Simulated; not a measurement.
# F4Si2Al2, BLYP: a self-consistent calculation at fixed positions

Program: an electronic-structure code (development build), plane waves with its own PAW datasets. The cell is a known structure type with other elements put in, at an estimated volume. It was generated, and needn't be a real material.

## Input

Lengths are in Å, energies in eV and positions fractional. Keys for the starting density, mixing and convergence are left out.

```yaml
crystal:
  lattice:
    - [2.597738, 4.499411, 0.0]
    - [-2.597738, 4.499411, 0.0]
    - [-2.597738, 1.4998, 4.464293]
  atoms:
    - { symbol: F, position: [0.5, 0.5, 0.0] }
    - { symbol: F, position: [0.0, 0.5, 0.0] }
    - { symbol: F, position: [0.5, 0.0, 0.0] }
    - { symbol: F, position: [0.5, 0.0, 0.5] }
    - { symbol: Si, position: [0.123, 0.754, 0.369] }
    - { symbol: Si, position: [0.877, 0.246, 0.631] }
    - { symbol: Al, position: [0.381, 0.238, 0.143] }
    - { symbol: Al, position: [0.619, 0.762, 0.857] }
kpoints:
  mp_grid: { grid: [4, 5, 4], shift: [0.5, 0.0, 0.0] }
magnetization:
  spin_polarized: false
scf:
  occupations: { method: cold, width: 0.216 }
  lower_state_search: "off"
hamiltonian:
  pseudopotentials: { kind: paw }
  xc: blyp
basis:
  ecutwfc: 420
```

## Result

- Free energy: -5601.2132 eV per cell, -700.1517 eV per atom (its zero depends on the PAW datasets)
- Energy extrapolated to zero smearing: -5601.2155 eV per cell
- Valence electrons: 42
- k-points at the start of the run: 40
- Spin: not polarised

Electrons near each atom are the smooth valence density's integral over a sphere (radii in Å: F 0.96, Si 1.40, Al 1.40). The spheres may overlap, only waves up to 11 Å⁻¹ are summed, and the values aren't ionic charges.

| Atom | Electrons |
|---|---|
| F 1 | 6.93 |
| F 2 | 6.93 |
| F 3 | 6.93 |
| F 4 | 6.96 |
| Si 5 | 2.99 |
| Si 6 | 2.99 |
| Al 7 | 6.51 |
| Al 8 | 6.51 |

Long-wave Fourier components of the smooth valence density, as its integral over the cell times exp(-iG·r), in electrons:

| h k l | d, Å | Re | Im |
|---|---|---|---|
| 0 0 1 | 4.464 | 10.7 | 0.00 |
| 0 1 1 | 4.265 | -10.7 | 0.00 |
| 1 0 0 | 4.265 | -10.6 | 0.00 |
| 1 1 0 | 4.265 | -10.6 | 0.00 |
| 1 0 -1 | 3.735 | 0.24 | 0.00 |
| 0 1 0 | 3.735 | 0.23 | 0.00 |
| 1 1 1 | 3.735 | 0.24 | 0.00 |
| 1 1 -1 | 2.686 | -1.88 | 0.00 |
| 0 1 2 | 2.686 | -1.87 | 0.00 |
| 1 0 1 | 2.686 | -1.88 | 0.00 |
| 1 2 1 | 2.598 | 1.55 | 0.00 |
| 2 1 0 | 2.598 | 1.54 | 0.00 |
| 1 -1 -1 | 2.598 | 1.55 | 0.00 |
| 0 1 -1 | 2.302 | -9.60 | 0.00 |

This state isn't known to be the ground state.
